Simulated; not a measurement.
# Al2F6, BLYP: a self-consistent calculation at fixed positions

Program: an electronic-structure code (development build), plane waves with its own PAW datasets. The cell is a known structure type with other elements put in, at an estimated volume. It was generated, and needn't be a real material.

## Input

Lengths are in Å, energies in eV and positions fractional. Keys for the starting density, mixing and convergence are left out.

```yaml
crystal:
  lattice:
    - [5.182829, 0.0, 0.0]
    - [-2.591415, 4.488462, 0.0]
    - [-2.591415, 1.496151, 4.492183]
  atoms:
    - { symbol: Al, position: [0.0, 0.0, 0.0] }
    - { symbol: Al, position: [0.5, 0.5, 0.5] }
    - { symbol: F, position: [0.6501, 0.75, 0.75] }
    - { symbol: F, position: [0.25, 0.1501, 0.75] }
    - { symbol: F, position: [0.8499, 0.3499, 0.75] }
    - { symbol: F, position: [0.3499, 0.25, 0.25] }
    - { symbol: F, position: [0.75, 0.8499, 0.25] }
    - { symbol: F, position: [0.1501, 0.6501, 0.25] }
kpoints:
  mp_grid: { grid: [4, 4, 4], shift: [0.0, 0.0, 0.5] }
magnetization:
  spin_polarized: false
scf:
  occupations: { method: fermi_dirac }
  lower_state_search: "off"
hamiltonian:
  pseudopotentials: { kind: paw }
  xc: blyp
basis:
  ecutwfc: 420
```

## Result

- Free energy: -5957.8527 eV per cell, -744.7316 eV per atom (its zero depends on the PAW datasets)
- Energy extrapolated to zero smearing: -5957.8527 eV per cell
- Valence electrons: 48
- k-points at the start of the run: 10
- Spin: not polarised

Electrons near each atom are the smooth valence density's integral over a sphere (radii in Å: Al 1.40, F 0.96). The spheres may overlap, only waves up to 11 Å⁻¹ are summed, and the values aren't ionic charges.

| Atom | Electrons |
|---|---|
| Al 1 | 2.86 |
| Al 2 | 2.86 |
| F 3 | 6.74 |
| F 4 | 6.74 |
| F 5 | 6.74 |
| F 6 | 6.74 |
| F 7 | 6.74 |
| F 8 | 6.74 |

Long-wave Fourier components of the smooth valence density, as its integral over the cell times exp(-iG·r), in electrons:

| h k l | d, Å | Re | Im |
|---|---|---|---|
| 0 1 1 | 3.736 | 8.78 | 0.00 |
| 1 0 -1 | 3.736 | 8.78 | 0.00 |
| 1 -1 0 | 3.736 | 8.78 | 0.00 |
| 0 1 -1 | 2.695 | -6.10 | 0.00 |
| 1 0 1 | 2.695 | -6.10 | 0.00 |
| 1 -1 -2 | 2.695 | -6.10 | 0.00 |
| 1 -2 -1 | 2.591 | -12.9 | 0.00 |
| 2 -1 -1 | 2.591 | -12.9 | 0.00 |
| 1 1 0 | 2.591 | -12.9 | 0.00 |
| 0 0 2 | 2.246 | -26.9 | 0.00 |
| 1 1 1 | 2.245 | 19.1 | 0.00 |
| 1 1 -1 | 2.245 | -19.1 | 0.00 |
| 1 -2 0 | 2.245 | 19.1 | 0.00 |
| 1 -2 -2 | 2.245 | -19.1 | 0.00 |

This state isn't known to be the ground state.
